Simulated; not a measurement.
# Ti2Si2Sm2, PBE: a self-consistent calculation at fixed positions

Program: an electronic-structure code (development build), plane waves with its own PAW datasets. The cell is a known structure type with other elements put in, then strained and with its atoms displaced. It was generated, and needn't be a real material.

## Input

Lengths are in Å, energies in eV and positions fractional. Keys for the starting density, mixing and convergence are left out.

```yaml
crystal:
  lattice:
    - [-0.000775, 4.104126, -0.00031]
    - [4.10443, -0.000775, -0.000108]
    - [2.052033, 2.052265, -7.79796]
  atoms:
    - { symbol: Ti, position: [0.489416, 0.003181, 0.006076] }
    - { symbol: Ti, position: [0.991581, 0.496731, 0.007795] }
    - { symbol: Si, position: [0.132073, 0.140888, 0.736519] }
    - { symbol: Si, position: [0.852937, 0.852314, 0.272556] }
    - { symbol: Sm, position: [0.336251, 0.315955, 0.362387] }
    - { symbol: Sm, position: [0.666131, 0.666273, 0.657184] }
kpoints:
  mp_grid: { grid: [5, 5, 3], shift: [0.0, 0.0, 0.5] }
magnetization:
  spin_polarized: false
scf:
  occupations: { method: fermi_dirac }
  lower_state_search: "off"
hamiltonian:
  pseudopotentials: { kind: paw }
  xc: pbe
basis:
  ecutwfc: 420
```

## Result

- Free energy: -22753.8429 eV per cell, -3792.3072 eV per atom (its zero depends on the PAW datasets)
- Energy extrapolated to zero smearing: -22753.0087 eV per cell
- Valence electrons: 64
- k-points at the start of the run: 38
- Spin: not polarised

Electrons near each atom are the smooth valence density's integral over a sphere (radii in Å: Ti 1.40, Si 1.40, Sm 1.40). The spheres may overlap, only waves up to 11 Å⁻¹ are summed, and the values aren't ionic charges.

| Atom | Electrons |
|---|---|
| Ti 1 | 10.72 |
| Ti 2 | 10.72 |
| Si 3 | 3.34 |
| Si 4 | 3.34 |
| Sm 5 | 13.74 |
| Sm 6 | 13.74 |

Long-wave Fourier components of the smooth valence density, as its integral over the cell times exp(-iG·r), in electrons:

| h k l | d, Å | Re | Im |
|---|---|---|---|
| 0 0 1 | 7.798 | 4.03 | 0.12 |
| 0 1 1 | 3.969 | -6.76 | -0.23 |
| 0 1 0 | 3.969 | -7.43 | -0.86 |
| 1 0 1 | 3.969 | -5.54 | 0.42 |
| 1 0 0 | 3.969 | -8.57 | 0.09 |
| 0 0 2 | 3.899 | 7.48 | -0.57 |
| 1 0 2 | 3.221 | 15.5 | -2.60 |
| 0 1 2 | 3.221 | 15.9 | -1.29 |
| 0 1 -1 | 3.221 | 15.7 | 1.63 |
| 1 0 -1 | 3.221 | 16.0 | 0.79 |
| 1 -1 0 | 2.903 | 4.56 | -1.83 |
| 1 1 1 | 2.902 | 4.53 | -0.36 |
| 1 -1 1 | 2.720 | -23.6 | 1.04 |
| 1 -1 -1 | 2.720 | -21.9 | -1.37 |

This state isn't known to be the ground state.
